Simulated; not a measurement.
# O6HfNa2H6, PBE: a self-consistent calculation at fixed positions

Program: an electronic-structure code (development build), plane waves with its own PAW datasets. The cell is a slab in vacuum. It was generated, and needn't be a real material.

## Input

Lengths are in Å, energies in eV and positions fractional. Keys for the starting density, mixing and convergence are left out.

```yaml
crystal:
  lattice:
    - [5.691315, 0.0, 0.0]
    - [2.678821, -5.058823, 0.0]
    - [0.0, 0.0, 17.42028]
  atoms:
    - { symbol: O, position: [0.330003, 0.907798, 0.035913] }
    - { symbol: O, position: [0.141801, 0.856585, 0.222262] }
    - { symbol: O, position: [0.711042, 0.426395, 0.109667] }
    - { symbol: O, position: [0.018242, 0.442457, 0.259859] }
    - { symbol: O, position: [0.20616, 0.50219, 0.067391] }
    - { symbol: O, position: [0.642501, 0.915475, 0.181708] }
    - { symbol: Hf, position: [0.50901, 0.516549, 0.011397] }
    - { symbol: Na, position: [0.947833, 0.95653, 0.10085] }
    - { symbol: Na, position: [0.399182, 0.391562, 0.189943] }
    - { symbol: H, position: [0.433024, 0.993015, 0.048981] }
    - { symbol: H, position: [0.248249, 0.9239, 0.24555] }
    - { symbol: H, position: [0.795043, 0.520045, 0.131931] }
    - { symbol: H, position: [0.927314, 0.341443, 0.244822] }
    - { symbol: H, position: [0.10995, 0.424739, 0.044887] }
    - { symbol: H, position: [0.544679, 0.824586, 0.160069] }
kpoints:
  mp_grid: { grid: [4, 4, 1], shift: [0.5, 0.0, 0.0] }
magnetization:
  spin_polarized: false
scf:
  occupations: { method: fermi_dirac }
  lower_state_search: "off"
hamiltonian:
  pseudopotentials: { kind: paw }
  xc: pbe
basis:
  ecutwfc: 420
```

## Result

- Free energy: -22192.0563 eV per cell, -1479.4704 eV per atom (its zero depends on the PAW datasets)
- Energy extrapolated to zero smearing: -22191.8991 eV per cell
- Valence electrons: 86
- k-points at the start of the run: 8
- Spin: not polarised

Electrons near each atom are the smooth valence density's integral over a sphere (radii in Å: O 0.95, Hf 1.40, Na 1.40, H 0.66). The spheres may overlap, only waves up to 11 Å⁻¹ are summed, and the values aren't ionic charges.

| Atom | Electrons |
|---|---|
| O 1 | 5.86 |
| O 2 | 5.70 |
| O 3 | 5.89 |
| O 4 | 5.59 |
| O 5 | 5.90 |
| O 6 | 5.66 |
| Hf 7 | 24.11 |
| Na 8 | 8.43 |
| Na 9 | 8.36 |
| H 10 | 1.09 |
| H 11 | 1.11 |
| H 12 | 1.07 |
| H 13 | 1.05 |
| H 14 | 1.13 |
| H 15 | 1.01 |

Long-wave Fourier components of the smooth valence density, as its integral over the cell times exp(-iG·r), in electrons:

| h k l | d, Å | Re | Im |
|---|---|---|---|
| 0 0 1 | 17.420 | 57.8 | -44.4 |
| 0 0 2 | 8.710 | 14.4 | -38.5 |
| 0 0 3 | 5.807 | 7.66 | -11.0 |
| 0 1 0 | 5.059 | -22.8 | 5.54 |
| 1 0 0 | 5.030 | -17.4 | -6.54 |
| 1 1 0 | 4.890 | 25.3 | 2.11 |
| 0 1 1 | 4.858 | -17.7 | 9.64 |
| 0 1 -1 | 4.858 | -20.3 | 0.97 |
| 1 0 1 | 4.832 | -25.0 | -5.06 |
| 1 0 -1 | 4.832 | -18.0 | -0.77 |
| 1 1 1 | 4.708 | 32.0 | -4.33 |
| 1 1 -1 | 4.708 | 20.3 | 2.57 |
| 0 1 2 | 4.375 | -13.6 | 5.91 |
| 0 1 -2 | 4.375 | -18.2 | 2.44 |

This state isn't known to be the ground state.
